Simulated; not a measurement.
# K4Ag2Sb2, PBE with spin-orbit coupling: a self-consistent calculation at fixed positions

Program: an electronic-structure code (development build), plane waves with its own PAW datasets. The cell matches entry 7209345 of the Crystallography Open Database, at 0.993 times its volume per atom.

## Input

Lengths are in Å, energies in eV and positions fractional. Keys for the starting density, mixing and convergence are left out.

```yaml
crystal:
  lattice:
    - [5.208533, 4.135895, 0.0]
    - [5.208533, -4.135895, 0.0]
    - [0.0, 0.0, -6.266205]
  atoms:
    - { symbol: K, position: [0.6822, 0.9744, 0.76] }
    - { symbol: K, position: [0.3178, 0.0256, 0.26] }
    - { symbol: K, position: [0.9744, 0.6822, 0.24] }
    - { symbol: K, position: [0.0256, 0.3178, 0.74] }
    - { symbol: Ag, position: [0.5023, 0.5023, 0.0] }
    - { symbol: Ag, position: [0.4977, 0.4977, 0.5] }
    - { symbol: Sb, position: [0.237, 0.763, 0.75] }
    - { symbol: Sb, position: [0.763, 0.237, 0.25] }
kpoints:
  mp_grid: { grid: [3, 3, 3], shift: [0.0, 0.0, 0.0] }
magnetization:
  noncollinear: true
  spin_orbit: true
scf:
  occupations: { method: fermi_dirac }
hamiltonian:
  pseudopotentials: { kind: paw_fr }
  xc: pbe
basis:
  ecutwfc: 420
```

## Result

- Free energy: -34314.1161 eV per cell, -4289.2645 eV per atom (its zero depends on the PAW datasets)
- Energy extrapolated to zero smearing: -34314.1156 eV per cell
- Valence electrons: 104
- k-points at the start of the run: 8
- Spin: spinor wavefunctions, with every site's spin moment under 0.01 μB

Electrons near each atom are the smooth valence density's integral over a sphere (radii in Å: K 1.40, Ag 1.40, Sb 1.40). The spheres may overlap, only waves up to 11 Å⁻¹ are summed, and the values aren't ionic charges.

| Atom | Electrons |
|---|---|
| K 1 | 7.84 |
| K 2 | 7.84 |
| K 3 | 7.84 |
| K 4 | 7.84 |
| Ag 5 | 18.06 |
| Ag 6 | 18.06 |
| Sb 7 | 13.19 |
| Sb 8 | 13.19 |

Long-wave Fourier components of the smooth valence density, as the integral over the cell of the density times exp(-iG·r), in electrons:

| h k l | d, Å | Re | Im |
|---|---|---|---|
| 0 1 0 | 6.478 | -23.6 | 0.00 |
| 1 0 0 | 6.478 | -23.6 | 0.00 |
| 1 1 0 | 5.208 | 42.2 | 0.00 |
| 0 1 1 | 4.504 | -13.4 | 1.34 |
| 0 1 -1 | 4.504 | 13.4 | 1.34 |
| 1 0 1 | 4.504 | 13.4 | 1.34 |
| 1 0 -1 | 4.504 | -13.4 | 1.34 |
| 1 -1 0 | 4.136 | 1.43 | 0.00 |
| 1 1 1 | 4.005 | 0.00 | 0.44 |
| 1 1 -1 | 4.005 | 0.00 | 0.44 |
| 1 -1 1 | 3.452 | -18.4 | 0.00 |
| 1 -1 -1 | 3.452 | 18.4 | 0.00 |
| 0 2 0 | 3.239 | 11.2 | 0.00 |
| 2 0 0 | 3.239 | 11.2 | 0.00 |

This state isn't known to be the ground state.
